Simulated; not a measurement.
# La6In2, PBE0: a self-consistent calculation at fixed positions

Program: an electronic-structure code (development build), plane waves with its own PAW datasets. The cell is strained, with displaced atoms. It was generated, and needn't be a real material.

## Input

Lengths are in Å, energies in eV and positions fractional. Keys for the starting density, mixing and convergence are left out.

```yaml
crystal:
  lattice:
    - [5.150394, -0.023959, -5.104653]
    - [-0.034381, 5.158195, -0.010422]
    - [5.309346, -0.044803, 5.263604]
  atoms:
    - { symbol: La, position: [0.263899, 0.502788, 0.744562] }
    - { symbol: La, position: [0.753709, 0.510868, 0.250921] }
    - { symbol: La, position: [0.008104, 0.996659, 0.499947] }
    - { symbol: La, position: [0.507775, 0.000908, 0.996605] }
    - { symbol: La, position: [0.244356, 0.508785, 0.254769] }
    - { symbol: La, position: [0.757541, 0.513256, 0.74653] }
    - { symbol: In, position: [0.003104, 0.989441, 0.999843] }
    - { symbol: In, position: [0.500787, 0.992283, 0.508261] }
kpoints:
  mp_grid: { grid: [2, 2, 2], shift: [0, 0, 0] }
magnetization:
  spin_polarized: false
scf:
  occupations: { method: fermi_dirac }
hamiltonian:
  pseudopotentials: { kind: paw }
  xc: pbe0
basis:
  ecutwfc: 420
```

## Result

The hybrid ran on the mesh above. Its free energy and density were then corrected to a 3×4×3 mesh, by adding the change that a PBE run showed between the two meshes.

- Free energy: -48724.7169 eV per cell, -6090.5896 eV per atom (its zero depends on the PAW datasets)
- Valence electrons: 92
- k-points at the start of the run: 8
- Spin: not polarised

Electrons near each atom are the smooth valence density's integral over a sphere (radii in Å: La 1.40, In 1.40). The spheres may overlap, only waves up to 11 Å⁻¹ are summed, and the values aren't ionic charges.

| Atom | Electrons |
|---|---|
| La 1 | 8.18 |
| La 2 | 8.17 |
| La 3 | 8.19 |
| La 4 | 8.17 |
| La 5 | 8.18 |
| La 6 | 8.18 |
| In 7 | 11.42 |
| In 8 | 11.43 |

Long-wave Fourier components of the smooth valence density, as its integral over the cell times exp(-iG·r), in electrons:

| h k l | d, Å | Re | Im |
|---|---|---|---|
| 0 0 1 | 7.476 | -0.84 | 0.82 |
| 1 0 0 | 7.251 | 0.17 | -0.16 |
| 1 0 1 | 5.228 | 6.37 | -0.68 |
| 1 0 -1 | 5.182 | 6.42 | 2.22 |
| 0 1 0 | 5.158 | 6.38 | 3.04 |
| 0 1 -1 | 4.270 | 0.46 | -0.67 |
| 0 1 1 | 4.222 | 0.70 | 0.62 |
| 1 -1 0 | 4.216 | 0.36 | -0.52 |
| 1 1 0 | 4.190 | -0.58 | 0.23 |
| 0 0 2 | 3.738 | 7.35 | -0.93 |
| 1 -1 1 | 3.696 | 7.27 | -0.62 |
| 1 1 -1 | 3.663 | 7.33 | 1.41 |
| 1 -1 -1 | 3.649 | 7.37 | -1.03 |
| 1 1 1 | 3.648 | 7.37 | 0.72 |

This state isn't known to be the ground state.
